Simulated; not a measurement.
# I2K2F2, r2SCAN0: a self-consistent calculation at fixed positions

Program: an electronic-structure code (development build), plane waves with its own PAW datasets. The cell is a known structure type with other elements put in, at an estimated volume. It was generated, and needn't be a real material.

## Input

Lengths are in Å, energies in eV and positions fractional. Keys for the starting density, mixing and convergence are left out.

```yaml
crystal:
  lattice:
    - [4.25643, 0.0, 0.0]
    - [0.0, 4.25643, 0.0]
    - [0.0, 0.0, 9.767186]
  atoms:
    - { symbol: I, position: [0.25, 0.25, 0.649] }
    - { symbol: I, position: [0.75, 0.75, 0.351] }
    - { symbol: K, position: [0.25, 0.25, 0.206] }
    - { symbol: K, position: [0.75, 0.75, 0.794] }
    - { symbol: F, position: [0.75, 0.25, 0.0] }
    - { symbol: F, position: [0.25, 0.75, 0.0] }
kpoints:
  mp_grid: { grid: [3, 3, 1], shift: [0, 0, 0] }
magnetization:
  spin_polarized: false
scf:
  occupations: { method: fermi_dirac }
hamiltonian:
  pseudopotentials: { kind: paw }
  xc: r2scan0
total_charge: -1
basis:
  ecutwfc: 500
```

## Result

The hybrid ran on the mesh above. Its free energy and density were then corrected to a 4×4×2 mesh, by adding the change that an r2SCAN run showed between the two meshes.

- Free energy: -19758.4228 eV per cell, -3293.0705 eV per atom (its zero depends on the PAW datasets)
- Valence electrons: 67
- k-points at the start of the run: 3
- Spin: not polarised

Electrons near each atom are the smooth valence density's integral over a sphere (radii in Å: I 1.40, K 1.40, F 0.96). The spheres may overlap, only waves up to 11 Å⁻¹ are summed, and the values aren't ionic charges.

| Atom | Electrons |
|---|---|
| I 1 | 15.15 |
| I 2 | 15.15 |
| K 3 | 7.85 |
| K 4 | 7.85 |
| F 5 | 6.64 |
| F 6 | 6.64 |

Long-wave Fourier components of the smooth valence density, as its integral over the cell times exp(-iG·r), in electrons:

| h k l | d, Å | Re | Im |
|---|---|---|---|
| 0 0 1 | 9.767 | -0.49 | 0.00 |
| 0 0 2 | 4.884 | -6.45 | 0.00 |
| 0 1 1 | 3.902 | 8.00 | 0.00 |
| 0 1 -1 | 3.902 | -8.00 | 0.00 |
| 1 0 1 | 3.902 | 8.00 | 0.00 |
| 1 0 -1 | 3.902 | -8.00 | 0.00 |
| 0 0 3 | 3.256 | 24.2 | 0.00 |
| 0 1 2 | 3.209 | -26.0 | 0.00 |
| 0 1 -2 | 3.209 | 26.0 | 0.00 |
| 1 0 2 | 3.209 | -26.0 | 0.00 |
| 1 0 -2 | 3.209 | 26.0 | 0.00 |
| 1 1 0 | 3.010 | -19.3 | 0.00 |
| 1 -1 0 | 3.010 | 19.3 | 0.00 |
| 1 1 1 | 2.876 | 19.8 | 0.00 |

This state isn't known to be the ground state.
